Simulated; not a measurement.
# Os2LuB2, a composed functional: a self-consistent calculation at fixed positions

Program: an electronic-structure code (development build), plane waves with its own PAW datasets. The cell is a known structure type with other elements put in, at an estimated volume. It was generated, and needn't be a real material.

## Input

Lengths are in Å, energies in eV and positions fractional. Keys for the starting density, mixing and convergence are left out.

```yaml
crystal:
  lattice:
    - [0.0, 3.589543, 0.0]
    - [3.589543, 0.0, 0.0]
    - [1.794771, 1.794771, -4.764172]
  atoms:
    - { symbol: Os, position: [0.75, 0.25, 0.5] }
    - { symbol: Os, position: [0.25, 0.75, 0.5] }
    - { symbol: Lu, position: [0.0, 0.0, 0.0] }
    - { symbol: B, position: [0.375, 0.375, 0.25] }
    - { symbol: B, position: [0.625, 0.625, 0.75] }
kpoints:
  mp_grid: { grid: [5, 5, 4], shift: [0.5, 0.5, 0.5] }
magnetization:
  spin_polarized: false
scf:
  occupations: { method: fermi_dirac }
  lower_state_search: "off"
hamiltonian:
  pseudopotentials: { kind: paw }
  xc: { exchange: r2scan, correlation: pbe }
basis:
  ecutwfc: 500
```

## Result

- Free energy: -37847.1384 eV per cell, -7569.4277 eV per atom (its zero depends on the PAW datasets)
- Energy extrapolated to zero smearing: -37847.0950 eV per cell
- Valence electrons: 63
- k-points at the start of the run: 30
- Spin: not polarised

Electrons near each atom are the smooth valence density's integral over a sphere (radii in Å: Os 1.40, Lu 1.40, B 1.15). The spheres may overlap, only waves up to 11 Å⁻¹ are summed, and the values aren't ionic charges.

| Atom | Electrons |
|---|---|
| Os 1 | 15.69 |
| Os 2 | 15.69 |
| Lu 3 | 23.06 |
| B 4 | 3.27 |
| B 5 | 3.27 |

Long-wave Fourier components of the smooth valence density, as its integral over the cell times exp(-iG·r), in electrons:

| h k l | d, Å | Re | Im |
|---|---|---|---|
| 0 0 1 | 4.764 | -4.27 | 0.00 |
| 0 1 0 | 3.359 | 16.0 | 0.00 |
| 1 0 0 | 3.359 | 16.0 | 0.00 |
| 0 1 1 | 3.359 | 16.0 | 0.00 |
| 1 0 1 | 3.359 | 16.0 | 0.00 |
| 1 -1 0 | 2.538 | 2.57 | 0.00 |
| 1 1 1 | 2.538 | 2.57 | 0.00 |
| 0 0 2 | 2.382 | 26.5 | 0.00 |
| 0 1 2 | 2.379 | 15.9 | 0.00 |
| 0 1 -1 | 2.379 | 15.9 | 0.00 |
| 1 0 2 | 2.379 | 15.9 | 0.00 |
| 1 0 -1 | 2.379 | 15.9 | 0.00 |
| 1 1 0 | 2.240 | 26.4 | 0.00 |
| 1 1 2 | 2.240 | 26.4 | 0.00 |

This state isn't known to be the ground state.
